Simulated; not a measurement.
# Pd3Tm, PBE: a self-consistent calculation at fixed positions

Program: an electronic-structure code (development build), plane waves with its own PAW datasets. The cell matches entry 1537931 of the Crystallography Open Database, at 0.964 times its volume per atom.

## Input

Lengths are in Å, energies in eV and positions fractional. Keys for the starting density, mixing and convergence are left out.

```yaml
crystal:
  lattice:
    - [3.99454934, 0.0, 0.0]
    - [0.0, 3.99454934, 0.0]
    - [0.0, 0.0, 3.99454934]
  atoms:
    - { symbol: Pd, position: [0.0, 0.5, 0.5] }
    - { symbol: Pd, position: [0.5, 0.0, 0.5] }
    - { symbol: Pd, position: [0.5, 0.5, 0.0] }
    - { symbol: Tm, position: [0.0, 0.0, 0.0] }
kpoints:
  mp_grid: { grid: [5, 5, 5], shift: [0.0, 0.0, 0.0] }
magnetization:
  spin_polarized: true
scf:
  occupations: { method: fermi_dirac }
hamiltonian:
  pseudopotentials: { kind: paw }
  xc: pbe
basis:
  ecutwfc: 420
```

## Result

- Free energy: -33832.8058 eV per cell, -8458.2015 eV per atom (its zero depends on the PAW datasets)
- Energy extrapolated to zero smearing: -33832.6652 eV per cell
- Valence electrons: 77
- k-points at the start of the run: 63 (the crystal's symmetry wasn't imposed)
- Spin: collinear
- Total spin moment of the cell: about 1.8 μB

Electrons near each atom are the smooth valence density's integral over a sphere (radii in Å: Pd 1.40, Tm 1.40). The spheres may overlap, only waves up to 11 Å⁻¹ are summed, and the values aren't ionic charges. The spin moments are the program's own, from other spheres that don't overlap.

| Atom | Electrons | Spin moment, μB |
|---|---|---|
| Pd 1 | 17.45 | 0.05 |
| Pd 2 | 17.45 | 0.05 |
| Pd 3 | 17.45 | 0.05 |
| Tm 4 | 21.04 | 1.66 |

Long-wave Fourier components of the smooth valence density, as its integral over the cell times exp(-iG·r), in electrons:

| h k l | d, Å | Re | Im |
|---|---|---|---|
| 0 0 1 | 3.994 | 4.10 | 0.00 |
| 0 1 0 | 3.994 | 4.10 | 0.00 |
| 1 0 0 | 3.994 | 4.10 | 0.00 |
| 0 1 1 | 2.825 | 4.05 | 0.00 |
| 0 1 -1 | 2.825 | 4.05 | 0.00 |
| 1 0 1 | 2.825 | 4.05 | 0.00 |
| 1 0 -1 | 2.825 | 4.05 | 0.00 |
| 1 1 0 | 2.825 | 4.05 | 0.00 |
| 1 -1 0 | 2.825 | 4.05 | 0.00 |
| 1 1 1 | 2.306 | 40.0 | 0.00 |
| 1 1 -1 | 2.306 | 40.0 | 0.00 |
| 1 -1 1 | 2.306 | 40.0 | 0.00 |
| 1 -1 -1 | 2.306 | 40.0 | 0.00 |
| 0 0 2 | 1.997 | 33.6 | 0.00 |

This state isn't known to be the ground state. An open f shell has many self-consistent states, and a run often ends in a higher one.
